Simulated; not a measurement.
# In4As4Ca2, r2SCAN: a self-consistent calculation at fixed positions

Program: an electronic-structure code (development build), plane waves with its own PAW datasets. The cell matches entry 7707644 of the Crystallography Open Database, at 0.978 times its volume per atom.

## Input

Lengths are in Å, energies in eV and positions fractional. Keys for the starting density, mixing and convergence are left out.

```yaml
crystal:
  lattice:
    - [4.117069, 0.0, 0.0]
    - [-2.058534, 3.565489, 0.0]
    - [0.0, 0.0, 17.59297]
  atoms:
    - { symbol: In, position: [0.33333, 0.66667, 0.17198] }
    - { symbol: In, position: [0.66667, 0.33333, 0.67198] }
    - { symbol: In, position: [0.33333, 0.66667, 0.32802] }
    - { symbol: In, position: [0.66667, 0.33333, 0.82802] }
    - { symbol: As, position: [0.33333, 0.66667, 0.60362] }
    - { symbol: As, position: [0.66667, 0.33333, 0.10362] }
    - { symbol: As, position: [0.33333, 0.66667, 0.89638] }
    - { symbol: As, position: [0.66667, 0.33333, 0.39638] }
    - { symbol: Ca, position: [0.0, 0.0, 0.0] }
    - { symbol: Ca, position: [0.0, 0.0, 0.5] }
kpoints:
  mp_grid: { grid: [5, 5, 1], shift: [0.0, 0.0, 0.0] }
magnetization:
  spin_polarized: false
scf:
  occupations: { method: fermi_dirac, width: 0.0158 }
  lower_state_search: "off"
hamiltonian:
  pseudopotentials: { kind: paw }
  xc: r2scan
basis:
  ecutwfc: 500
```

## Result

- Free energy: -45556.5825 eV per cell, -4555.6582 eV per atom (its zero depends on the PAW datasets)
- Energy extrapolated to zero smearing: -45556.5825 eV per cell
- Valence electrons: 132
- k-points at the start of the run: 5
- Spin: not polarised

Electrons near each atom are the smooth valence density's integral over a sphere (radii in Å: In 1.40, As 1.40, Ca 1.40). The spheres may overlap, only waves up to 11 Å⁻¹ are summed, and the values aren't ionic charges.

| Atom | Electrons |
|---|---|
| In 1 | 11.50 |
| In 2 | 11.50 |
| In 3 | 11.50 |
| In 4 | 11.50 |
| As 5 | 14.25 |
| As 6 | 14.25 |
| As 7 | 14.25 |
| As 8 | 14.25 |
| Ca 9 | 8.43 |
| Ca 10 | 8.43 |

Long-wave Fourier components of the smooth valence density, as its integral over the cell times exp(-iG·r), in electrons:

| h k l | d, Å | Re | Im |
|---|---|---|---|
| 0 0 2 | 8.796 | 6.52 | 0.00 |
| 0 0 4 | 4.398 | -42.5 | 0.00 |
| 1 0 0 | 3.566 | -27.2 | 0.00 |
| 0 1 0 | 3.566 | -27.2 | 0.00 |
| 1 -1 0 | 3.566 | -27.2 | 0.00 |
| 1 0 1 | 3.494 | -2.70 | 0.00 |
| 1 0 -1 | 3.494 | 2.70 | 0.00 |
| 1 -1 1 | 3.494 | 2.70 | 0.00 |
| 1 -1 -1 | 3.494 | -2.70 | 0.00 |
| 0 1 1 | 3.494 | 2.70 | 0.00 |
| 0 1 -1 | 3.494 | -2.70 | 0.00 |
| 1 0 2 | 3.304 | 15.5 | 0.00 |
| 1 0 -2 | 3.304 | 15.5 | 0.00 |
| 0 1 2 | 3.304 | 15.5 | 0.00 |

This state isn't known to be the ground state.
